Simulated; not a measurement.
# Eu2Os3B5, r2SCAN: a self-consistent calculation at fixed positions

Program: an electronic-structure code (development build), plane waves with its own PAW datasets. The cell is disordered. It was generated, and needn't be a real material.

## Input

Lengths are in Å, energies in eV and positions fractional. Keys for the starting density, mixing and convergence are left out.

```yaml
crystal:
  lattice:
    - [5.747988, -0.304058, -0.45116]
    - [0.472391, 4.986381, -0.184852]
    - [0.705458, 0.088122, 5.468996]
  atoms:
    - { symbol: Eu, position: [0.446115, 0.651255, 0.212723] }
    - { symbol: Eu, position: [0.748215, 0.632844, 0.697134] }
    - { symbol: Os, position: [0.997878, 0.930471, 0.322549] }
    - { symbol: Os, position: [0.031268, 0.348683, 0.049658] }
    - { symbol: B, position: [0.723135, 0.26725, 0.358039] }
    - { symbol: B, position: [0.013758, 0.057598, 0.722858] }
    - { symbol: Os, position: [0.582459, 0.143308, 0.945019] }
    - { symbol: B, position: [0.100207, 0.391337, 0.452828] }
    - { symbol: B, position: [0.328964, 0.465597, 0.790163] }
    - { symbol: B, position: [0.105054, 0.775387, 0.935548] }
kpoints:
  mp_grid: { grid: [3, 4, 3], shift: [0.5, 0.5, 0.5] }
magnetization:
  spin_polarized: false
scf:
  occupations: { method: fermi_dirac }
  lower_state_search: standard
hamiltonian:
  pseudopotentials: { kind: paw }
  xc: r2scan
basis:
  ecutwfc: 500
```

## Result

- Free energy: -52513.4104 eV per cell, -5251.3410 eV per atom (its zero depends on the PAW datasets)
- Energy extrapolated to zero smearing: -52513.2625 eV per cell
- Valence electrons: 97
- k-points at the start of the run: 18
- Spin: not polarised

Electrons near each atom are the smooth valence density's integral over a sphere (radii in Å: Eu 1.40, Os 1.40, B 1.15). The spheres may overlap, only waves up to 11 Å⁻¹ are summed, and the values aren't ionic charges.

| Atom | Electrons |
|---|---|
| Eu 1 | 14.87 |
| Eu 2 | 14.97 |
| Os 3 | 14.86 |
| Os 4 | 14.94 |
| B 5 | 2.52 |
| B 6 | 2.60 |
| Os 7 | 14.65 |
| B 8 | 2.45 |
| B 9 | 2.59 |
| B 10 | 2.73 |

Long-wave Fourier components of the smooth valence density, as its integral over the cell times exp(-iG·r), in electrons:

| h k l | d, Å | Re | Im |
|---|---|---|---|
| 1 0 0 | 5.761 | 6.27 | 10.9 |
| 0 0 1 | 5.508 | 16.8 | -8.91 |
| 0 1 0 | 5.007 | -6.34 | 2.91 |
| 1 0 1 | 4.083 | -21.2 | -8.30 |
| 1 0 -1 | 3.886 | 7.39 | 1.69 |
| 1 1 0 | 3.866 | 4.85 | -3.85 |
| 0 1 -1 | 3.725 | -6.00 | -10.5 |
| 1 -1 0 | 3.698 | 6.89 | 5.93 |
| 0 1 1 | 3.685 | 1.72 | -20.1 |
| 1 1 1 | 3.202 | -7.99 | -16.7 |
| 1 -1 1 | 3.128 | -2.07 | 7.00 |
| 1 1 -1 | 3.128 | -4.49 | 22.3 |
| 1 -1 -1 | 3.015 | -31.1 | 10.9 |
| 2 0 0 | 2.881 | 19.1 | -6.95 |

This state isn't known to be the ground state.
